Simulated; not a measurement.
# NaBr6YCs2, r2SCAN: a self-consistent calculation at fixed positions

Program: an electronic-structure code (development build), plane waves with its own PAW datasets. The cell matches entry 4344488 of the Crystallography Open Database, at 0.992 times its volume per atom.

## Input

Lengths are in Å, energies in eV and positions fractional. Keys for the starting density, mixing and convergence are left out.

```yaml
crystal:
  lattice:
    - [0.0, 5.636335, 5.636335]
    - [5.636335, 0.0, 5.636335]
    - [5.636335, 5.636335, 0.0]
  atoms:
    - { symbol: Na, position: [0.5, 0.5, 0.5] }
    - { symbol: Br, position: [0.7554, 0.2446, 0.2446] }
    - { symbol: Br, position: [0.2446, 0.7554, 0.2446] }
    - { symbol: Br, position: [0.2446, 0.7554, 0.7554] }
    - { symbol: Br, position: [0.7554, 0.2446, 0.7554] }
    - { symbol: Br, position: [0.2446, 0.2446, 0.7554] }
    - { symbol: Br, position: [0.7554, 0.7554, 0.2446] }
    - { symbol: "Y", position: [0.0, 0.0, 0.0] }
    - { symbol: Cs, position: [0.25, 0.25, 0.25] }
    - { symbol: Cs, position: [0.75, 0.75, 0.75] }
kpoints:
  mp_grid: { grid: [3, 3, 3], shift: [0.0, 0.0, 0.0] }
magnetization:
  spin_polarized: false
scf:
  occupations: { method: fermi_dirac }
  lower_state_search: "off"
hamiltonian:
  pseudopotentials: { kind: paw }
  xc: r2scan
basis:
  ecutwfc: 500
```

## Result

- Free energy: -33498.4361 eV per cell, -3349.8436 eV per atom (its zero depends on the PAW datasets)
- Energy extrapolated to zero smearing: -33498.4361 eV per cell
- Valence electrons: 80
- k-points at the start of the run: 4
- Spin: not polarised

Electrons near each atom are the smooth valence density's integral over a sphere (radii in Å: Na 1.40, Br 1.40, Y 1.40, Cs 1.40). The spheres may overlap, only waves up to 11 Å⁻¹ are summed, and the values aren't ionic charges.

| Atom | Electrons |
|---|---|
| Na 1 | 8.26 |
| Br 2 | 6.15 |
| Br 3 | 6.15 |
| Br 4 | 6.15 |
| Br 5 | 6.15 |
| Br 6 | 6.15 |
| Br 7 | 6.15 |
| Y 8 | 8.79 |
| Cs 9 | 6.66 |
| Cs 10 | 6.66 |

Long-wave Fourier components of the smooth valence density, as its integral over the cell times exp(-iG·r), in electrons:

| h k l | d, Å | Re | Im |
|---|---|---|---|
| 1 1 1 | 6.508 | 1.93 | 0.00 |
| 0 0 1 | 6.508 | 1.93 | 0.00 |
| 0 1 0 | 6.508 | 1.93 | 0.00 |
| 1 0 0 | 6.508 | 1.93 | 0.00 |
| 0 1 1 | 5.636 | 14.9 | 0.00 |
| 1 0 1 | 5.636 | 14.9 | 0.00 |
| 1 1 0 | 5.636 | 14.9 | 0.00 |
| 1 1 2 | 3.986 | 14.6 | 0.00 |
| 1 2 1 | 3.986 | 14.6 | 0.00 |
| 1 -1 0 | 3.986 | 14.6 | 0.00 |
| 2 1 1 | 3.986 | 14.6 | 0.00 |
| 0 1 -1 | 3.986 | 14.6 | 0.00 |
| 1 0 -1 | 3.986 | 14.6 | 0.00 |
| 0 1 2 | 3.399 | -1.32 | 0.00 |

This state isn't known to be the ground state.
